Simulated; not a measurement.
# PbVO3, PBE0: a self-consistent calculation at fixed positions

Program: an electronic-structure code (development build), plane waves with its own PAW datasets. The cell is a known structure type with other elements put in, at an estimated volume. It was generated, and needn't be a real material.

## Input

Lengths are in Å, energies in eV and positions fractional. Keys for the starting density, mixing and convergence are left out.

```yaml
crystal:
  lattice:
    - [4.00211711, 0.0, 0.0]
    - [0.0, 4.00211711, 0.0]
    - [0.0, 0.0, 4.00211711]
  atoms:
    - { symbol: Pb, position: [0.0, 0.0, 0.0] }
    - { symbol: V, position: [0.5, 0.5, 0.5], spin: 2.0 }
    - { symbol: O, position: [0.0, 0.5, 0.5] }
    - { symbol: O, position: [0.5, 0.0, 0.5] }
    - { symbol: O, position: [0.5, 0.5, 0.0] }
kpoints:
  mp_grid: { grid: [5, 5, 5], shift: [0, 0, 0] }
magnetization:
  spin_polarized: true
scf:
  occupations: { method: gaussian, width: 0.2189 }
hamiltonian:
  pseudopotentials: { kind: paw }
  xc: pbe0
basis:
  ecutwfc: 420
```

## Result

- Free energy: -16521.6591 eV per cell, -3304.3318 eV per atom (its zero depends on the PAW datasets)
- Energy extrapolated to zero smearing: -16521.6591 eV per cell
- Valence electrons: 45
- k-points at the start of the run: 10
- Spin: collinear
- Total spin moment of the cell: about 1.0 μB

Electrons near each atom are the smooth valence density's integral over a sphere (radii in Å: Pb 1.40, V 1.40, O 0.95). The spheres may overlap, only waves up to 11 Å⁻¹ are summed, and the values aren't ionic charges. The spin moments are the program's own, from other spheres that don't overlap.

| Atom | Electrons | Spin moment, μB |
|---|---|---|
| Pb 1 | 11.70 | 0.00 |
| V 2 | 12.63 | 0.86 |
| O 3 | 5.68 | -0.01 |
| O 4 | 5.68 | -0.01 |
| O 5 | 5.68 | -0.01 |

Long-wave Fourier components of the smooth valence density, as its integral over the cell times exp(-iG·r), in electrons:

| h k l | d, Å | Re | Im |
|---|---|---|---|
| 0 0 1 | 4.002 | -5.35 | 0.00 |
| 0 1 0 | 4.002 | -5.35 | 0.00 |
| 1 0 0 | 4.002 | -5.35 | 0.00 |
| 0 1 1 | 2.830 | 10.3 | 0.00 |
| 0 1 -1 | 2.830 | 10.4 | 0.00 |
| 1 0 1 | 2.830 | 10.3 | 0.00 |
| 1 0 -1 | 2.830 | 10.4 | 0.00 |
| 1 1 0 | 2.830 | 10.3 | 0.00 |
| 1 -1 0 | 2.830 | 10.4 | 0.00 |
| 1 1 1 | 2.311 | 9.85 | 0.00 |
| 1 1 -1 | 2.311 | 9.76 | 0.00 |
| 1 -1 1 | 2.311 | 9.76 | 0.00 |
| 1 -1 -1 | 2.311 | 9.76 | 0.00 |
| 0 0 2 | 2.001 | 19.0 | 0.00 |

This state isn't known to be the ground state. A hybrid can settle in a wrong state on a partly filled d or f shell, so these values are doubtful.
